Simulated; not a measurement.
# I2Li2P2, BLYP: a self-consistent calculation at fixed positions

Program: an electronic-structure code (development build), plane waves with its own PAW datasets. The cell is a known structure type with other elements put in, then strained and with its atoms displaced. It was generated, and needn't be a real material.

## Input

Lengths are in Å, energies in eV and positions fractional. Keys for the starting density, mixing and convergence are left out.

```yaml
crystal:
  lattice:
    - [4.458703, 0.004896, -0.083776]
    - [0.004896, 4.283, 0.055485]
    - [-0.139712, 0.092531, 7.359477]
  atoms:
    - { symbol: I, position: [0.003227, 0.998356, 0.004028] }
    - { symbol: I, position: [0.510157, 0.500403, 0.001243] }
    - { symbol: Li, position: [0.503805, 0.012287, 0.663737] }
    - { symbol: Li, position: [0.997684, 0.497546, 0.339978] }
    - { symbol: P, position: [0.497703, 0.998013, 0.224814] }
    - { symbol: P, position: [0.995902, 0.499588, 0.785038] }
kpoints:
  mp_grid: { grid: [4, 4, 3], shift: [0.5, 0.0, 0.5] }
magnetization:
  spin_polarized: false
scf:
  occupations: { method: fermi_dirac, width: 0.0701 }
  lower_state_search: "off"
hamiltonian:
  pseudopotentials: { kind: paw }
  xc: blyp
basis:
  ecutwfc: 420
```

## Result

- Free energy: -16984.0832 eV per cell, -2830.6805 eV per atom (its zero depends on the PAW datasets)
- Energy extrapolated to zero smearing: -16984.0325 eV per cell
- Valence electrons: 50
- k-points at the start of the run: 24
- Spin: not polarised

Electrons near each atom are the smooth valence density's integral over a sphere (radii in Å: I 1.40, Li 1.40, P 1.39). The spheres may overlap, only waves up to 11 Å⁻¹ are summed, and the values aren't ionic charges.

| Atom | Electrons |
|---|---|
| I 1 | 15.25 |
| I 2 | 15.25 |
| Li 3 | 2.31 |
| Li 4 | 2.32 |
| P 5 | 4.36 |
| P 6 | 4.37 |

Long-wave Fourier components of the smooth valence density, as its integral over the cell times exp(-iG·r), in electrons:

| h k l | d, Å | Re | Im |
|---|---|---|---|
| 0 0 1 | 7.354 | 29.5 | -0.53 |
| 1 0 0 | 4.456 | 0.02 | 0.68 |
| 1 0 -1 | 3.877 | 0.28 | -1.17 |
| 1 0 1 | 3.749 | 0.01 | 2.06 |
| 0 1 1 | 3.742 | 0.03 | -1.69 |
| 0 0 2 | 3.677 | 17.0 | -0.43 |
| 0 1 -1 | 3.660 | -0.27 | 2.11 |
| 1 1 0 | 3.092 | 13.3 | -0.77 |
| 1 -1 0 | 3.083 | 13.3 | -1.10 |
| 1 0 -2 | 2.890 | 0.12 | -3.54 |
| 1 -1 -1 | 2.890 | 20.6 | -0.53 |
| 1 1 -1 | 2.858 | 20.7 | -0.51 |
| 1 1 1 | 2.843 | 20.2 | -1.12 |
| 0 1 2 | 2.825 | -0.23 | -4.32 |

This state isn't known to be the ground state.
